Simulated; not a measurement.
# Pd3As3Y3, r2SCAN: a self-consistent calculation at fixed positions

Program: an electronic-structure code (development build), plane waves with its own PAW datasets. The cell is a known structure type with other elements put in, then strained and with its atoms displaced. It was generated, and needn't be a real material.

## Input

Lengths are in Å, energies in eV and positions fractional. Keys for the starting density, mixing and convergence are left out.

```yaml
crystal:
  lattice:
    - [3.712561, 6.388002, -0.028625]
    - [-3.665178, 6.360645, 0.007203]
    - [-0.017345, -0.005988, 3.593721]
  atoms:
    - { symbol: Pd, position: [0.008986, 0.99121, 0.496376] }
    - { symbol: As, position: [0.230952, 0.764749, 0.024466] }
    - { symbol: As, position: [0.760598, 0.985146, 0.005361] }
    - { symbol: As, position: [0.986679, 0.258083, 0.005942] }
    - { symbol: Pd, position: [0.337723, 0.324568, 0.993026] }
    - { symbol: Pd, position: [0.649413, 0.693074, 0.982114] }
    - { symbol: "Y", position: [0.573514, 0.417615, 0.523125] }
    - { symbol: "Y", position: [0.390249, 0.006026, 0.515322] }
    - { symbol: "Y", position: [0.982698, 0.60159, 0.489019] }
kpoints:
  mp_grid: { grid: [3, 3, 5], shift: [0.5, 0.0, 0.5] }
magnetization:
  spin_polarized: false
scf:
  occupations: { method: fermi_dirac }
  lower_state_search: "off"
hamiltonian:
  pseudopotentials: { kind: paw }
  xc: r2scan
basis:
  ecutwfc: 500
```

## Result

- Free energy: -47138.1764 eV per cell, -5237.5752 eV per atom (its zero depends on the PAW datasets)
- Energy extrapolated to zero smearing: -47138.0914 eV per cell
- Valence electrons: 132
- k-points at the start of the run: 23
- Spin: not polarised

Electrons near each atom are the smooth valence density's integral over a sphere (radii in Å: Pd 1.40, As 1.40, Y 1.40). The spheres may overlap, only waves up to 11 Å⁻¹ are summed, and the values aren't ionic charges.

| Atom | Electrons |
|---|---|
| Pd 1 | 17.72 |
| As 2 | 14.32 |
| As 3 | 14.22 |
| As 4 | 14.19 |
| Pd 5 | 17.48 |
| Pd 6 | 17.53 |
| Y 7 | 8.90 |
| Y 8 | 9.01 |
| Y 9 | 8.94 |

Long-wave Fourier components of the smooth valence density, as the integral over the cell of the density times exp(-iG·r), in electrons:

| h k l | d, Å | Re | Im |
|---|---|---|---|
| 1 0 0 | 6.406 | 8.05 | -1.19 |
| 1 1 0 | 6.374 | 6.42 | 0.19 |
| 0 1 0 | 6.365 | 11.2 | 3.40 |
| 2 1 0 | 3.694 | 21.6 | -10.7 |
| 1 -1 0 | 3.689 | 22.9 | 7.10 |
| 1 2 0 | 3.671 | 19.7 | 8.52 |
| 0 0 1 | 3.594 | 27.8 | 0.36 |
| 2 0 0 | 3.203 | 2.59 | 0.81 |
| 2 2 0 | 3.187 | 0.99 | 0.76 |
| 0 2 0 | 3.182 | -4.83 | 7.19 |
| 1 0 -1 | 3.148 | -7.81 | 5.09 |
| 0 1 1 | 3.138 | -6.26 | -1.10 |
| 1 1 -1 | 3.135 | -12.2 | 2.99 |
| 1 1 1 | 3.126 | -9.82 | -1.40 |

This state isn't known to be the ground state.
